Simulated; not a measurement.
# Sb2Na6, r2SCAN: a self-consistent calculation at fixed positions

Program: an electronic-structure code (development build), plane waves with its own PAW datasets. The cell is strained, with displaced atoms. It was generated, and needn't be a real material.

## Input

Lengths are in Å, energies in eV and positions fractional. Keys for the starting density, mixing and convergence are left out.

```yaml
crystal:
  lattice:
    - [5.411443, -0.024187, 0.053766]
    - [-2.726668, 4.704798, -0.062474]
    - [0.095343, -0.072876, 9.569304]
  atoms:
    - { symbol: Sb, position: [0.337051, 0.64621, 0.255979] }
    - { symbol: Sb, position: [0.665422, 0.318147, 0.726405] }
    - { symbol: Na, position: [0.996782, 0.002262, 0.259218] }
    - { symbol: Na, position: [0.985648, 0.013974, 0.761673] }
    - { symbol: Na, position: [0.294568, 0.653019, 0.589369] }
    - { symbol: Na, position: [0.691623, 0.369414, 0.104213] }
    - { symbol: Na, position: [0.316302, 0.691678, 0.90866] }
    - { symbol: Na, position: [0.645424, 0.314215, 0.419701] }
kpoints:
  mp_grid: { grid: [4, 4, 2], shift: [0.0, 0.5, 0.5] }
magnetization:
  spin_polarized: false
scf:
  occupations: { method: fermi_dirac }
  lower_state_search: "off"
hamiltonian:
  pseudopotentials: { kind: paw }
  xc: r2scan
basis:
  ecutwfc: 500
```

## Result

- Free energy: -21934.2483 eV per cell, -2741.7810 eV per atom (its zero depends on the PAW datasets)
- Energy extrapolated to zero smearing: -21934.2482 eV per cell
- Valence electrons: 84
- k-points at the start of the run: 16
- Spin: not polarised

Electrons near each atom are the smooth valence density's integral over a sphere (radii in Å: Sb 1.40, Na 1.40). The spheres may overlap, only waves up to 11 Å⁻¹ are summed, and the values aren't ionic charges.

| Atom | Electrons |
|---|---|
| Sb 1 | 13.14 |
| Sb 2 | 13.14 |
| Na 3 | 8.27 |
| Na 4 | 8.27 |
| Na 5 | 8.24 |
| Na 6 | 8.21 |
| Na 7 | 8.20 |
| Na 8 | 8.25 |

Long-wave Fourier components of the smooth valence density, as the integral over the cell of the density times exp(-iG·r), in electrons:

| h k l | d, Å | Re | Im |
|---|---|---|---|
| 0 0 1 | 9.567 | -3.30 | -0.29 |
| 0 0 2 | 4.784 | -26.5 | -1.49 |
| 1 -1 0 | 4.705 | -13.5 | 0.79 |
| 0 1 0 | 4.692 | -12.4 | -1.40 |
| 1 0 0 | 4.670 | -9.74 | -0.20 |
| 1 -1 1 | 4.264 | 7.05 | -3.13 |
| 0 1 -1 | 4.238 | -5.24 | 0.49 |
| 1 0 1 | 4.212 | -3.10 | 0.91 |
| 0 1 1 | 4.188 | 7.05 | 6.43 |
| 1 -1 -1 | 4.181 | -4.18 | 5.01 |
| 1 0 -1 | 4.181 | 7.51 | -1.62 |
| 1 -1 2 | 3.397 | -15.1 | -0.67 |
| 0 1 -2 | 3.375 | -6.12 | -4.27 |
| 1 0 2 | 3.358 | -4.60 | -0.54 |

This state isn't known to be the ground state.
